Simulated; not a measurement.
# SeLu, r2SCAN: a self-consistent calculation at fixed positions

Program: an electronic-structure code (development build), plane waves with its own PAW datasets. The cell is a slab in vacuum. It was generated, and needn't be a real material.

## Input

Lengths are in Å, energies in eV and positions fractional. Keys for the starting density, mixing and convergence are left out.

```yaml
crystal:
  lattice:
    - [3.982107, 0.0, 0.0]
    - [1.964494, -3.391513, 0.0]
    - [0.0, 0.0, 12.867414]
  atoms:
    - { symbol: Se, position: [0.599671, 0.573767, 0.059419] }
    - { symbol: Lu, position: [0.233501, 0.217919, 0.189481] }
kpoints:
  mp_grid: { grid: [5, 5, 1], shift: [0.0, 0.5, 0.0] }
magnetization:
  spin_polarized: false
scf:
  occupations: { method: fermi_dirac, width: 0.0214 }
  lower_state_search: "off"
hamiltonian:
  pseudopotentials: { kind: paw }
  xc: r2scan
basis:
  ecutwfc: 500
```

## Result

- Free energy: -20223.1746 eV per cell, -10111.5873 eV per atom (its zero depends on the PAW datasets)
- Energy extrapolated to zero smearing: -20223.1721 eV per cell
- Valence electrons: 41
- k-points at the start of the run: 13
- Spin: not polarised

Electrons near each atom are the smooth valence density's integral over a sphere (radii in Å: Se 1.40, Lu 1.40). The spheres may overlap, only waves up to 11 Å⁻¹ are summed, and the values aren't ionic charges.

| Atom | Electrons |
|---|---|
| Se 1 | 15.03 |
| Lu 2 | 22.67 |

Long-wave Fourier components of the smooth valence density, as its integral over the cell times exp(-iG·r), in electrons:

| h k l | d, Å | Re | Im |
|---|---|---|---|
| 0 0 1 | 12.867 | 23.6 | -28.2 |
| 0 0 2 | 6.434 | -5.44 | -25.4 |
| 0 0 3 | 4.289 | -12.7 | -3.56 |
| 1 0 0 | 3.446 | -7.73 | -11.3 |
| 1 1 0 | 3.422 | -11.9 | -16.0 |
| 0 1 0 | 3.392 | -6.89 | -12.6 |
| 1 0 1 | 3.329 | -22.2 | 1.41 |
| 1 0 -1 | 3.329 | 6.06 | -2.11 |
| 1 1 1 | 3.307 | -10.3 | 2.34 |
| 1 1 -1 | 3.307 | 7.41 | -25.6 |
| 0 1 1 | 3.280 | -22.6 | -1.26 |
| 0 1 -1 | 3.280 | 6.11 | -2.24 |
| 0 0 4 | 3.217 | 1.51 | 6.45 |
| 1 0 2 | 3.038 | -15.2 | 22.0 |

This state isn't known to be the ground state.
